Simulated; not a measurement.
# BaSi6, PBE: a self-consistent calculation at fixed positions

Program: an electronic-structure code (development build), plane waves with its own PAW datasets. The cell is a known structure type with other elements put in, then strained and with its atoms displaced. It was generated, and needn't be a real material.

## Input

Lengths are in Å, energies in eV and positions fractional. Keys for the starting density, mixing and convergence are left out.

```yaml
crystal:
  lattice:
    - [5.035833, 0.017717, -0.019042]
    - [0.017717, 5.24347, 0.047021]
    - [-0.019042, 0.047021, 5.039327]
  atoms:
    - { symbol: Ba, position: [0.977303, 0.963024, 0.006327] }
    - { symbol: Si, position: [0.227298, 0.503116, 0.507695] }
    - { symbol: Si, position: [0.512775, 0.1764, 0.537796] }
    - { symbol: Si, position: [0.792475, 0.520133, 0.473908] }
    - { symbol: Si, position: [0.478247, 0.793424, 0.489876] }
    - { symbol: Si, position: [0.508844, 0.51694, 0.178243] }
    - { symbol: Si, position: [0.475634, 0.510329, 0.830045] }
kpoints:
  mp_grid: { grid: [4, 4, 4], shift: [0.5, 0.5, 0.0] }
magnetization:
  spin_polarized: false
scf:
  occupations: { method: cold, width: 0.242 }
  lower_state_search: "off"
hamiltonian:
  pseudopotentials: { kind: paw }
  xc: pbe
basis:
  ecutwfc: 420
```

## Result

- Free energy: -9753.5723 eV per cell, -1393.3675 eV per atom (its zero depends on the PAW datasets)
- Energy extrapolated to zero smearing: -9753.5861 eV per cell
- Valence electrons: 34
- k-points at the start of the run: 32
- Spin: not polarised

Electrons near each atom are the smooth valence density's integral over a sphere (radii in Å: Ba 1.40, Si 1.40). The spheres may overlap, only waves up to 11 Å⁻¹ are summed, and the values aren't ionic charges.

| Atom | Electrons |
|---|---|
| Ba 1 | 7.35 |
| Si 2 | 4.64 |
| Si 3 | 4.09 |
| Si 4 | 4.29 |
| Si 5 | 4.71 |
| Si 6 | 4.78 |
| Si 7 | 4.68 |

Long-wave Fourier components of the smooth valence density, as its integral over the cell times exp(-iG·r), in electrons:

| h k l | d, Å | Re | Im |
|---|---|---|---|
| 0 1 0 | 5.243 | -2.30 | 2.65 |
| 0 0 1 | 5.039 | -1.40 | -0.18 |
| 1 0 0 | 5.036 | -3.01 | 0.45 |
| 0 1 1 | 3.667 | 5.69 | 1.01 |
| 1 1 0 | 3.644 | 6.00 | 1.58 |
| 1 -1 0 | 3.619 | 5.87 | 0.20 |
| 0 1 -1 | 3.600 | 4.30 | 0.54 |
| 1 0 -1 | 3.575 | 4.84 | 1.20 |
| 1 0 1 | 3.548 | 6.08 | 0.27 |
| 1 -1 -1 | 2.965 | 5.69 | 0.01 |
| 1 1 1 | 2.963 | 4.26 | 1.04 |
| 1 1 -1 | 2.943 | 5.73 | 1.32 |
| 1 -1 1 | 2.914 | 5.11 | -0.57 |
| 0 2 0 | 2.621 | 4.27 | 0.41 |

This state isn't known to be the ground state.
